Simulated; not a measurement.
# Si4Ru2Pr2, PBE: a self-consistent calculation at fixed positions

Program: an electronic-structure code (development build), plane waves with its own PAW datasets. The cell is strained, with displaced atoms. It was generated, and needn't be a real material.

## Input

Lengths are in Å, energies in eV and positions fractional. Keys for the starting density, mixing and convergence are left out.

```yaml
crystal:
  lattice:
    - [4.585452, 0.00815, -0.035639]
    - [0.007394, 4.107417, -0.010404]
    - [-1.868836, -0.023939, 8.079689]
  atoms:
    - { symbol: Si, position: [0.039489, 0.252029, 0.076387] }
    - { symbol: Si, position: [0.958609, 0.738777, 0.904875] }
    - { symbol: Ru, position: [0.134381, 0.272177, 0.379441] }
    - { symbol: Ru, position: [0.8918, 0.762011, 0.616] }
    - { symbol: Pr, position: [0.403685, 0.256399, 0.808842] }
    - { symbol: Pr, position: [0.581084, 0.753017, 0.208627] }
    - { symbol: Si, position: [0.661247, 0.264197, 0.494198] }
    - { symbol: Si, position: [0.347628, 0.734862, 0.50635] }
kpoints:
  mp_grid: { grid: [4, 5, 3], shift: [0.5, 0.5, 0.0] }
magnetization:
  spin_polarized: true
scf:
  occupations: { method: fermi_dirac }
hamiltonian:
  pseudopotentials: { kind: paw }
  xc: pbe
basis:
  ecutwfc: 420
```

## Result

- Free energy: -28175.8287 eV per cell, -3521.9786 eV per atom (its zero depends on the PAW datasets)
- Energy extrapolated to zero smearing: -28175.6153 eV per cell
- Valence electrons: 74
- k-points at the start of the run: 30
- Spin: collinear
- Total spin moment of the cell: about 4.3 μB

Electrons near each atom are the smooth valence density's integral over a sphere (radii in Å: Si 1.40, Ru 1.40, Pr 1.40). The spheres may overlap, only waves up to 11 Å⁻¹ are summed, and the values aren't ionic charges. The spin moments are the program's own, from other spheres that don't overlap.

| Atom | Electrons | Spin moment, μB |
|---|---|---|
| Si 1 | 3.45 | -0.01 |
| Si 2 | 3.52 | -0.01 |
| Ru 3 | 15.40 | -0.03 |
| Ru 4 | 15.43 | -0.04 |
| Pr 5 | 10.45 | 2.04 |
| Pr 6 | 10.44 | 2.02 |
| Si 7 | 3.87 | 0.00 |
| Si 8 | 3.94 | 0.00 |

Long-wave Fourier components of the smooth valence density, as its integral over the cell times exp(-iG·r), in electrons:

| h k l | d, Å | Re | Im |
|---|---|---|---|
| 0 0 1 | 8.065 | -15.8 | -0.35 |
| 1 0 0 | 4.460 | 5.58 | -2.14 |
| 1 0 -1 | 4.356 | -7.83 | -1.49 |
| 0 1 0 | 4.107 | -1.53 | 0.07 |
| 0 0 2 | 4.032 | -4.87 | 1.70 |
| 0 1 -1 | 3.667 | 4.23 | -2.36 |
| 0 1 1 | 3.653 | -2.93 | 0.05 |
| 1 0 1 | 3.567 | -14.7 | 1.60 |
| 1 0 -2 | 3.412 | -8.04 | 2.12 |
| 1 1 0 | 3.025 | -18.3 | 2.48 |
| 1 -1 0 | 3.018 | 17.8 | 0.87 |
| 1 1 -1 | 2.996 | 24.8 | -3.39 |
| 1 -1 -1 | 2.981 | -25.1 | -1.14 |
| 0 1 -2 | 2.885 | -23.2 | 1.88 |

This state isn't known to be the ground state. An open f shell has many self-consistent states, and a run often ends in a higher one.
